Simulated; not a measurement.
# I2Se6Yb2, a composed functional: a self-consistent calculation at fixed positions

Program: an electronic-structure code (development build), plane waves with its own PAW datasets. The cell is a slab in vacuum. It was generated, and needn't be a real material.

## Input

Lengths are in Å, energies in eV and positions fractional. Keys for the starting density, mixing and convergence are left out.

```yaml
crystal:
  lattice:
    - [9.968728, 0.0, 0.0]
    - [0.025455, 4.037535, 0.0]
    - [0.0, 0.0, 22.19219507]
  atoms:
    - { symbol: I, position: [0.749408, 0.789464, 0.38301754] }
    - { symbol: I, position: [0.233985, 0.263436, 0.38368402] }
    - { symbol: Se, position: [0.751615, 0.307, 0.48034582] }
    - { symbol: Se, position: [0.259187, 0.261603, 0.58347361] }
    - { symbol: Yb, position: [0.998202, 0.275983, 0.52769417] }
    - { symbol: Yb, position: [0.487843, 0.265645, 0.52448073] }
    - { symbol: Se, position: [0.926158, 0.741772, 0.61528634] }
    - { symbol: Se, position: [0.41635, 0.797778, 0.43733473] }
    - { symbol: Se, position: [0.046396, 0.795609, 0.4440282] }
    - { symbol: Se, position: [0.559962, 0.756344, 0.61698246] }
kpoints:
  mp_grid: { grid: [2, 5, 1], shift: [0.5, 0.0, 0.0] }
magnetization:
  spin_polarized: false
scf:
  occupations: { method: fermi_dirac, width: 0.0609 }
  lower_state_search: "off"
hamiltonian:
  pseudopotentials: { kind: paw }
  xc: { exchange: b88, correlation: pbe }
efield:
  axis: 3
  dipole_correction: true
  amplitude: 0.266
basis:
  ecutwfc: 420
```

## Result

- Free energy: -75610.2823 eV per cell, -7561.0282 eV per atom (its zero depends on the PAW datasets)
- Energy extrapolated to zero smearing: -75610.1708 eV per cell
- Valence electrons: 178
- k-points at the start of the run: 5
- Spin: not polarised

Electrons near each atom are the smooth valence density's integral over a sphere (radii in Å: I 1.40, Se 1.40, Yb 1.40). The spheres may overlap, only waves up to 11 Å⁻¹ are summed, and the values aren't ionic charges.

| Atom | Electrons |
|---|---|
| I 1 | 14.94 |
| I 2 | 14.94 |
| Se 3 | 14.88 |
| Se 4 | 14.84 |
| Yb 5 | 22.06 |
| Yb 6 | 22.04 |
| Se 7 | 14.72 |
| Se 8 | 14.87 |
| Se 9 | 14.90 |
| Se 10 | 14.67 |

Long-wave Fourier components of the smooth valence density, as its integral over the cell times exp(-iG·r), in electrons:

| h k l | d, Å | Re | Im |
|---|---|---|---|
| 0 0 1 | 22.192 | -154 | 0.83 |
| 0 0 2 | 11.096 | 96.0 | -1.98 |
| 1 0 0 | 9.969 | 1.76 | -0.99 |
| 1 0 1 | 9.093 | -4.61 | -0.04 |
| 1 0 -1 | 9.093 | 1.11 | 2.87 |
| 1 0 2 | 7.415 | 4.70 | 0.36 |
| 1 0 -2 | 7.415 | -1.33 | -3.71 |
| 0 0 3 | 7.397 | -30.4 | 3.08 |
| 1 0 3 | 5.940 | -1.15 | -1.86 |
| 1 0 -3 | 5.940 | -1.83 | 1.15 |
| 0 0 4 | 5.548 | -14.6 | -3.40 |
| 2 0 0 | 4.984 | 22.4 | 8.56 |
| 2 0 1 | 4.863 | -27.0 | 16.7 |
| 2 0 -1 | 4.863 | -22.6 | -33.0 |

This state isn't known to be the ground state.
